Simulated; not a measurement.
# B4Ir4Cs2, r2SCAN: a self-consistent calculation at fixed positions

Program: an electronic-structure code (development build), plane waves with its own PAW datasets. The cell is a known structure type with other elements put in, then strained and with its atoms displaced. It was generated, and needn't be a real material.

## Input

Lengths are in Å, energies in eV and positions fractional. Keys for the starting density, mixing and convergence are left out.

```yaml
crystal:
  lattice:
    - [0.004005, 4.973554, 3.166409]
    - [-0.007732, -4.970612, 3.161775]
    - [5.768724, 0.005329, -3.167494]
  atoms:
    - { symbol: B, position: [0.315627, 0.676124, 0.02054] }
    - { symbol: B, position: [0.698278, 0.35012, 0.030525] }
    - { symbol: B, position: [0.421867, 0.551153, 0.466804] }
    - { symbol: B, position: [0.08209, 0.924802, 0.505423] }
    - { symbol: Ir, position: [0.385572, 0.367818, 0.752698] }
    - { symbol: Ir, position: [0.621672, 0.643229, 0.249641] }
    - { symbol: Ir, position: [0.393129, 0.855519, 0.74906] }
    - { symbol: Ir, position: [0.127568, 0.631078, 0.268604] }
    - { symbol: Cs, position: [0.966454, 0.994079, 0.003658] }
    - { symbol: Cs, position: [0.757992, 0.253932, 0.49189] }
kpoints:
  mp_grid: { grid: [4, 4, 3], shift: [0.5, 0.5, 0.0] }
magnetization:
  spin_polarized: false
scf:
  occupations: { method: fermi_dirac }
  lower_state_search: "off"
hamiltonian:
  pseudopotentials: { kind: paw }
  xc: r2scan
basis:
  ecutwfc: 500
```

## Result

- Free energy: -59790.5201 eV per cell, -5979.0520 eV per atom (its zero depends on the PAW datasets)
- Energy extrapolated to zero smearing: -59790.4663 eV per cell
- Valence electrons: 98
- k-points at the start of the run: 24
- Spin: not polarised

Electrons near each atom are the smooth valence density's integral over a sphere (radii in Å: B 1.15, Ir 1.40, Cs 1.40). The spheres may overlap, only waves up to 11 Å⁻¹ are summed, and the values aren't ionic charges.

| Atom | Electrons |
|---|---|
| B 1 | 2.67 |
| B 2 | 2.67 |
| B 3 | 2.75 |
| B 4 | 2.69 |
| Ir 5 | 15.92 |
| Ir 6 | 16.16 |
| Ir 7 | 15.91 |
| Ir 8 | 16.19 |
| Cs 9 | 6.78 |
| Cs 10 | 6.78 |

Long-wave Fourier components of the smooth valence density, as its integral over the cell times exp(-iG·r), in electrons:

| h k l | d, Å | Re | Im |
|---|---|---|---|
| 0 0 1 | 5.767 | -1.52 | -1.48 |
| 1 -1 0 | 4.972 | 0.12 | 4.04 |
| 0 1 -1 | 4.847 | -15.2 | -14.6 |
| 1 0 0 | 4.847 | -17.1 | -13.1 |
| 1 0 -1 | 4.846 | -15.0 | 18.7 |
| 0 1 0 | 4.839 | -15.4 | 17.8 |
| 1 -1 1 | 3.770 | 6.04 | 1.29 |
| 1 -1 -1 | 3.761 | 5.75 | 0.24 |
| 1 1 -1 | 3.164 | -0.14 | -0.27 |
| 0 1 -2 | 3.123 | 17.0 | -15.7 |
| 1 0 1 | 3.121 | 14.3 | -15.6 |
| 1 0 -2 | 3.120 | 16.8 | 14.8 |
| 0 1 1 | 3.116 | 17.5 | 14.6 |
| 0 0 2 | 2.883 | -27.9 | 2.13 |

This state isn't known to be the ground state.
